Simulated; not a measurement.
# HgAl2, PBE: a self-consistent calculation at fixed positions

Program: an electronic-structure code (development build), plane waves with its own PAW datasets. The cell is a known structure type with other elements put in, then strained and with its atoms displaced. It was generated, and needn't be a real material.

## Input

Lengths are in Å, energies in eV and positions fractional. Keys for the starting density, mixing and convergence are left out.

```yaml
crystal:
  lattice:
    - [-0.021458, 2.837643, 2.883462]
    - [2.838305, -0.055696, 2.9177]
    - [2.891241, 2.924816, -0.108632]
  atoms:
    - { symbol: Hg, position: [0.99221, 0.928541, 0.006801] }
    - { symbol: Al, position: [0.244648, 0.254997, 0.210658] }
    - { symbol: Al, position: [0.713599, 0.672138, 0.766176] }
kpoints:
  mp_grid: { grid: [5, 5, 5], shift: [0.5, 0.5, 0.0] }
magnetization:
  spin_polarized: false
scf:
  occupations: { method: fermi_dirac }
  lower_state_search: "off"
hamiltonian:
  pseudopotentials: { kind: paw }
  xc: pbe
basis:
  ecutwfc: 420
```

## Result

- Free energy: -14886.4768 eV per cell, -4962.1589 eV per atom (its zero depends on the PAW datasets)
- Energy extrapolated to zero smearing: -14886.4655 eV per cell
- Valence electrons: 26
- k-points at the start of the run: 63
- Spin: not polarised

Electrons near each atom are the smooth valence density's integral over a sphere (radii in Å: Hg 1.40, Al 1.40). The spheres may overlap, only waves up to 11 Å⁻¹ are summed, and the values aren't ionic charges.

| Atom | Electrons |
|---|---|
| Hg 1 | 19.34 |
| Al 2 | 2.61 |
| Al 3 | 2.53 |

Long-wave Fourier components of the smooth valence density, as its integral over the cell times exp(-iG·r), in electrons:

| h k l | d, Å | Re | Im |
|---|---|---|---|
| 0 0 1 | 3.458 | 14.2 | -0.57 |
| 0 1 0 | 3.375 | 11.9 | 5.85 |
| 1 0 0 | 3.324 | 13.3 | 0.63 |
| 1 1 1 | 3.292 | 12.3 | 6.01 |
| 1 1 0 | 2.951 | 9.96 | 5.56 |
| 1 0 1 | 2.906 | 11.2 | -0.12 |
| 0 1 1 | 2.875 | 10.2 | 4.51 |
| 0 1 -1 | 2.123 | 7.17 | 3.92 |
| 1 0 -1 | 2.086 | 7.88 | 0.72 |
| 1 1 2 | 2.054 | 7.10 | 3.09 |
| 1 2 1 | 2.034 | 4.60 | 5.97 |
| 1 -1 0 | 2.034 | 6.86 | -3.01 |
| 2 1 1 | 2.022 | 6.56 | 3.60 |
| 1 1 -1 | 1.812 | 5.56 | 3.32 |

This state isn't known to be the ground state.
